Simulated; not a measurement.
# NbOs, PBE: a self-consistent calculation at fixed positions

Program: an electronic-structure code (development build), plane waves with its own PAW datasets. The system is an isolated atom, molecule or cluster in a periodic box.

## Input

Lengths are in Å, energies in eV and positions fractional. Keys for the starting density, mixing and convergence are left out.

```yaml
crystal:
  lattice:
    - [10.770705, 0.0, 0.0]
    - [0.0, 11.960223, 0.0]
    - [0.0, 0.0, 5.36466]
  atoms:
    - { symbol: Nb, position: [0.251837, 0.898487, 0.401854] }
    - { symbol: Os, position: [0.407055, 0.566423, 0.381978] }
kpoints:
  mp_grid: { grid: [1, 1, 1], shift: [0.0, 0.0, 0.0] }
magnetization:
  spin_polarized: false
scf:
  occupations: { method: fermi_dirac }
  lower_state_search: "off"
hamiltonian:
  pseudopotentials: { kind: paw }
  xc: pbe
basis:
  ecutwfc: 420
```

## Result

- Free energy: -15919.2556 eV per cell, -7959.6278 eV per atom (its zero depends on the PAW datasets)
- Energy extrapolated to zero smearing: -15918.6915 eV per cell
- Valence electrons: 29
- k-points at the start of the run: 1
- Spin: not polarised

Electrons near each atom are the smooth valence density's integral over a sphere (radii in Å: Nb 1.40, Os 1.40). The spheres may overlap, only waves up to 11 Å⁻¹ are summed, and the values aren't ionic charges.

| Atom | Electrons |
|---|---|
| Nb 1 | 10.78 |
| Os 2 | 14.07 |

Long-wave Fourier components of the smooth valence density, as its integral over the cell times exp(-iG·r), in electrons:

| h k l | d, Å | Re | Im |
|---|---|---|---|
| 0 1 0 | 11.960 | -4.34 | 13.6 |
| 1 0 0 | 10.771 | -12.9 | -20.5 |
| 1 1 0 | 8.004 | 21.2 | -6.87 |
| 1 -1 0 | 8.004 | 0.87 | 3.28 |
| 0 2 0 | 5.980 | 12.2 | -0.01 |
| 2 0 0 | 5.385 | -5.05 | 12.4 |
| 0 0 1 | 5.365 | -17.6 | -14.5 |
| 1 2 0 | 5.228 | -2.98 | 0.29 |
| 1 -2 0 | 5.228 | -11.6 | -15.7 |
| 2 1 0 | 4.910 | -17.2 | -14.3 |
| 2 -1 0 | 4.910 | -7.44 | -6.64 |
| 0 1 1 | 4.895 | 9.01 | -5.04 |
| 0 1 -1 | 4.895 | -4.46 | -11.7 |
| 1 0 1 | 4.802 | -2.30 | 19.8 |

This state isn't known to be the ground state.
